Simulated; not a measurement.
# Tl3S3, PBEsol: a self-consistent calculation at fixed positions

Program: an electronic-structure code (development build), plane waves with its own PAW datasets. The cell is a known structure type with other elements put in, at an estimated volume. It was generated, and needn't be a real material.

## Input

Lengths are in Å, energies in eV and positions fractional. Keys for the starting density, mixing and convergence are left out.

```yaml
crystal:
  lattice:
    - [4.255712, 0.0, 0.0]
    - [-2.127856, 3.685559, 0.0]
    - [0.0, 0.0, 9.759493]
  atoms:
    - { symbol: Tl, position: [0.3333, 0.0, 0.3333] }
    - { symbol: Tl, position: [0.0, 0.3333, 0.66663] }
    - { symbol: Tl, position: [0.6667, 0.6667, 0.99997] }
    - { symbol: S, position: [0.21, 0.0, 0.8333] }
    - { symbol: S, position: [0.0, 0.21, 0.16663] }
    - { symbol: S, position: [0.79, 0.79, 0.49997] }
kpoints:
  mp_grid: { grid: [5, 5, 2], shift: [0.0, 0.0, 0.0] }
magnetization:
  spin_polarized: false
scf:
  occupations: { method: cold, width: 0.0251 }
  lower_state_search: "off"
hamiltonian:
  pseudopotentials: { kind: paw }
  xc: pbesol
basis:
  ecutwfc: 420
```

## Result

- Free energy: -36541.8096 eV per cell, -6090.3016 eV per atom (its zero depends on the PAW datasets)
- Energy extrapolated to zero smearing: -36541.8090 eV per cell
- Valence electrons: 57
- k-points at the start of the run: 10
- Spin: not polarised

Electrons near each atom are the smooth valence density's integral over a sphere (radii in Å: Tl 1.40, S 1.32). The spheres may overlap, only waves up to 11 Å⁻¹ are summed, and the values aren't ionic charges.

| Atom | Electrons |
|---|---|
| Tl 1 | 11.24 |
| Tl 2 | 11.24 |
| Tl 3 | 11.24 |
| S 4 | 5.19 |
| S 5 | 5.19 |
| S 6 | 5.19 |

Long-wave Fourier components of the smooth valence density, as its integral over the cell times exp(-iG·r), in electrons:

| h k l | d, Å | Re | Im |
|---|---|---|---|
| 1 0 0 | 3.686 | 5.23 | 0.00 |
| 1 -1 0 | 3.686 | 5.23 | 0.00 |
| 0 1 0 | 3.686 | 5.23 | 0.00 |
| 1 0 1 | 3.448 | -7.90 | 13.7 |
| 1 0 -1 | 3.448 | -1.54 | -2.67 |
| 1 -1 1 | 3.448 | 3.08 | 0.00 |
| 1 -1 -1 | 3.448 | 15.8 | 0.00 |
| 0 1 1 | 3.448 | -1.54 | -2.67 |
| 0 1 -1 | 3.448 | -7.89 | 13.7 |
| 0 0 3 | 3.253 | 13.5 | 0.01 |
| 1 0 2 | 2.941 | 1.11 | 1.92 |
| 1 0 -2 | 2.941 | -13.2 | 22.8 |
| 1 -1 2 | 2.941 | 26.3 | 0.01 |
| 1 -1 -2 | 2.941 | -2.21 | 0.00 |

This state isn't known to be the ground state.
